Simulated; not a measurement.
# Sn2Ti6B, BLYP +U: a self-consistent calculation at fixed positions

Program: an electronic-structure code (development build), plane waves with its own PAW datasets. The cell is a known structure type with other elements put in, at an estimated volume. It was generated, and needn't be a real material.

## Input

Lengths are in Å, energies in eV and positions fractional. Keys for the starting density, mixing and convergence are left out.

```yaml
crystal:
  lattice:
    - [3.564483, 6.173864, 0.0]
    - [-3.564483, 6.173864, 0.0]
    - [0.0, 0.0, 3.498408]
  atoms:
    - { symbol: Sn, position: [0.3333, 0.3334, 0.5] }
    - { symbol: Sn, position: [0.6667, 0.6666, 0.5] }
    - { symbol: Ti, position: [0.5996, 0.4004, 0.0] }
    - { symbol: Ti, position: [0.4004, 0.0, 0.0] }
    - { symbol: Ti, position: [0.0, 0.5996, 0.0] }
    - { symbol: Ti, position: [0.2418, 0.7582, 0.5] }
    - { symbol: Ti, position: [0.7582, 0.0, 0.5] }
    - { symbol: Ti, position: [0.0, 0.2418, 0.5] }
    - { symbol: B, position: [0.0, 0.0, 0.0] }
kpoints:
  mp_grid: { grid: [3, 3, 5], shift: [0.0, 0.0, 0.0] }
magnetization:
  spin_polarized: false
scf:
  occupations: { method: methfessel_paxton, width: 0.0229 }
  lower_state_search: "off"
hamiltonian:
  pseudopotentials: { kind: paw }
  xc: blyp
  hubbard:
    projectors: all-electron-ortho-atomic
    sites: [{ species: Ti, l: d, u_eff: 4.92 }]
basis:
  ecutwfc: 420
```

## Result

- Free energy: -27245.9535 eV per cell, -3027.3282 eV per atom (its zero depends on the PAW datasets)
- Energy extrapolated to zero smearing: -27245.9535 eV per cell
- Valence electrons: 103
- k-points at the start of the run: 12
- Spin: not polarised

Electrons near each atom are the smooth valence density's integral over a sphere (radii in Å: Sn 1.40, Ti 1.40, B 1.15). The spheres may overlap, only waves up to 11 Å⁻¹ are summed, and the values aren't ionic charges.

| Atom | Electrons |
|---|---|
| Sn 1 | 12.82 |
| Sn 2 | 12.82 |
| Ti 3 | 10.85 |
| Ti 4 | 10.85 |
| Ti 5 | 10.85 |
| Ti 6 | 10.86 |
| Ti 7 | 10.86 |
| Ti 8 | 10.86 |
| B 9 | 2.77 |

Eigenvalues of the Hubbard occupation matrices (for one spin):

- Ti 3 3d: 0.10 0.10 0.24 0.28 0.74
- Ti 4 3d: 0.10 0.10 0.24 0.28 0.74
- Ti 5 3d: 0.10 0.10 0.24 0.28 0.74
- Ti 6 3d: 0.10 0.11 0.18 0.49 0.50
- Ti 7 3d: 0.10 0.11 0.18 0.49 0.50
- Ti 8 3d: 0.10 0.11 0.18 0.49 0.50

Long-wave Fourier components of the smooth valence density, as its integral over the cell times exp(-iG·r), in electrons:

| h k l | d, Å | Re | Im |
|---|---|---|---|
| 0 1 0 | 6.174 | -4.52 | 0.00 |
| 1 0 0 | 6.174 | -4.51 | 0.00 |
| 1 1 0 | 6.174 | -4.51 | 0.00 |
| 1 -1 0 | 3.564 | 2.45 | -1.89 |
| 1 2 0 | 3.564 | 2.45 | -1.89 |
| 2 1 0 | 3.564 | 2.45 | 1.89 |
| 0 0 1 | 3.498 | -16.9 | 0.00 |
| 0 2 0 | 3.087 | -1.90 | 0.00 |
| 2 0 0 | 3.087 | -1.92 | 0.00 |
| 2 2 0 | 3.087 | -1.92 | 0.00 |
| 0 1 1 | 3.044 | -2.78 | 0.00 |
| 0 1 -1 | 3.044 | -2.78 | 0.00 |
| 1 0 1 | 3.044 | -2.79 | 0.00 |
| 1 0 -1 | 3.044 | -2.79 | 0.00 |

This state isn't known to be the ground state.
